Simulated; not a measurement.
# Lu4S8Mg2, a composed functional: a self-consistent calculation at fixed positions

Program: an electronic-structure code (development build), plane waves with its own PAW datasets. The cell is strained, with displaced atoms. It was generated, and needn't be a real material.

## Input

Lengths are in Å, energies in eV and positions fractional. Keys for the starting density, mixing and convergence are left out.

```yaml
crystal:
  lattice:
    - [0.159103, 5.532234, 5.5376]
    - [5.48855, 0.274619, 5.422083]
    - [5.558207, 5.486375, 0.204962]
  atoms:
    - { symbol: Lu, position: [0.631697, 0.620255, 0.623306] }
    - { symbol: Lu, position: [0.117502, 0.631589, 0.628013] }
    - { symbol: Lu, position: [0.631688, 0.615492, 0.136725] }
    - { symbol: Lu, position: [0.613712, 0.124754, 0.642616] }
    - { symbol: S, position: [0.371888, 0.373978, 0.369126] }
    - { symbol: S, position: [0.377353, 0.895401, 0.864399] }
    - { symbol: S, position: [0.364715, 0.38302, 0.887356] }
    - { symbol: S, position: [0.870277, 0.374469, 0.873978] }
    - { symbol: S, position: [0.885461, 0.37723, 0.368041] }
    - { symbol: S, position: [0.869998, 0.880107, 0.882153] }
    - { symbol: S, position: [0.354508, 0.881077, 0.381241] }
    - { symbol: S, position: [0.870871, 0.855255, 0.385835] }
    - { symbol: Mg, position: [0.993287, 0.004951, 0.995249] }
    - { symbol: Mg, position: [0.250362, 0.253456, 0.244172] }
kpoints:
  mp_grid: { grid: [3, 3, 3], shift: [0.0, 0.0, 0.0] }
magnetization:
  spin_polarized: false
scf:
  occupations: { method: gaussian, width: 0.0581 }
  lower_state_search: "off"
hamiltonian:
  pseudopotentials: { kind: paw }
  xc: { exchange: { slater: 0.68, b88: 0.32 }, correlation: vwn5 }
basis:
  ecutwfc: 420
```

## Result

- Free energy: -69376.7835 eV per cell, -4955.4845 eV per atom (its zero depends on the PAW datasets)
- Energy extrapolated to zero smearing: -69376.7835 eV per cell
- Valence electrons: 168
- k-points at the start of the run: 14
- Spin: not polarised

Electrons near each atom are the smooth valence density's integral over a sphere (radii in Å: Lu 1.40, S 1.32, Mg 1.40). The spheres may overlap, only waves up to 11 Å⁻¹ are summed, and the values aren't ionic charges.

| Atom | Electrons |
|---|---|
| Lu 1 | 22.89 |
| Lu 2 | 22.88 |
| Lu 3 | 22.86 |
| Lu 4 | 22.89 |
| S 5 | 5.40 |
| S 6 | 5.45 |
| S 7 | 5.49 |
| S 8 | 5.50 |
| S 9 | 5.48 |
| S 10 | 5.46 |
| S 11 | 5.47 |
| S 12 | 5.48 |
| Mg 13 | 9.32 |
| Mg 14 | 9.55 |

Long-wave Fourier components of the smooth valence density, as its integral over the cell times exp(-iG·r), in electrons:

| h k l | d, Å | Re | Im |
|---|---|---|---|
| 1 1 1 | 6.478 | -23.9 | -20.1 |
| 1 0 0 | 6.231 | -21.1 | 23.3 |
| 0 0 1 | 6.157 | -21.5 | 23.5 |
| 0 1 0 | 6.052 | -23.4 | 21.4 |
| 0 1 1 | 5.440 | 1.86 | -0.20 |
| 1 1 0 | 5.370 | -2.98 | 0.27 |
| 1 0 1 | 5.361 | -0.63 | 0.17 |
| 2 1 1 | 3.911 | 15.4 | 1.54 |
| 1 1 2 | 3.900 | 15.5 | 0.45 |
| 1 2 1 | 3.850 | 15.2 | -1.63 |
| 1 0 -1 | 3.794 | 15.1 | 1.13 |
| 1 -1 0 | 3.741 | 15.3 | -6.24 |
| 0 1 -1 | 3.687 | 15.5 | -7.47 |
| 1 2 2 | 3.343 | 32.5 | -34.8 |

This state isn't known to be the ground state.
